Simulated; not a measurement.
# As2Li2O6, r2SCAN: a self-consistent calculation at fixed positions

Program: an electronic-structure code (development build), plane waves with its own PAW datasets. The cell matches entry 1529820 of the Crystallography Open Database, at 0.993 times its volume per atom.

## Input

Lengths are in Å, energies in eV and positions fractional. Keys for the starting density, mixing and convergence are left out.

```yaml
crystal:
  lattice:
    - [2.398138, 4.153697, 0.0]
    - [-2.398138, 4.153697, 0.0]
    - [0.0, -2.769131, 4.72512]
  atoms:
    - { symbol: As, position: [0.3386, 0.3386, 0.0158] }
    - { symbol: As, position: [0.6614, 0.6614, 0.9842] }
    - { symbol: Li, position: [0.139, 0.139, 0.417] }
    - { symbol: Li, position: [0.861, 0.861, 0.583] }
    - { symbol: O, position: [0.2987, 0.5477, 0.7821] }
    - { symbol: O, position: [0.9357, 0.2987, 0.7821] }
    - { symbol: O, position: [0.5477, 0.9357, 0.7821] }
    - { symbol: O, position: [0.7013, 0.4523, 0.2179] }
    - { symbol: O, position: [0.0643, 0.7013, 0.2179] }
    - { symbol: O, position: [0.4523, 0.0643, 0.2179] }
kpoints:
  mp_grid: { grid: [5, 5, 4], shift: [0.5, 0.5, 0.5] }
magnetization:
  spin_polarized: false
scf:
  occupations: { method: fermi_dirac, width: 0.0499 }
  lower_state_search: "off"
hamiltonian:
  pseudopotentials: { kind: paw }
  xc: r2scan
basis:
  ecutwfc: 500
```

## Result

- Free energy: -13552.4592 eV per cell, -1355.2459 eV per atom (its zero depends on the PAW datasets)
- Energy extrapolated to zero smearing: -13552.4592 eV per cell
- Valence electrons: 72
- k-points at the start of the run: 50
- Spin: not polarised

Electrons near each atom are the smooth valence density's integral over a sphere (radii in Å: As 1.40, Li 1.40, O 0.95). The spheres may overlap, only waves up to 11 Å⁻¹ are summed, and the values aren't ionic charges.

| Atom | Electrons |
|---|---|
| As 1 | 16.39 |
| As 2 | 16.39 |
| Li 3 | 3.20 |
| Li 4 | 3.20 |
| O 5 | 5.86 |
| O 6 | 5.86 |
| O 7 | 5.86 |
| O 8 | 5.86 |
| O 9 | 5.86 |
| O 10 | 5.86 |

Long-wave Fourier components of the smooth valence density, as the integral over the cell of the density times exp(-iG·r), in electrons:

| h k l | d, Å | Re | Im |
|---|---|---|---|
| 0 0 1 | 4.725 | 26.6 | 0.00 |
| 0 1 0 | 3.986 | -12.7 | 0.00 |
| 1 0 0 | 3.986 | -12.7 | 0.00 |
| 1 1 -1 | 3.986 | -12.7 | 0.00 |
| 1 1 0 | 3.584 | -13.4 | 0.00 |
| 0 1 -1 | 3.584 | -13.4 | 0.00 |
| 1 0 -1 | 3.584 | -13.4 | 0.00 |
| 0 1 1 | 2.696 | -12.8 | 0.00 |
| 1 0 1 | 2.696 | -12.8 | 0.00 |
| 1 1 -2 | 2.696 | -12.8 | 0.00 |
| 1 2 -1 | 2.398 | 9.38 | 0.00 |
| 1 -1 0 | 2.398 | 9.38 | 0.00 |
| 2 1 -1 | 2.398 | 9.38 | 0.00 |
| 0 0 2 | 2.363 | -2.50 | 0.00 |

This state isn't known to be the ground state.
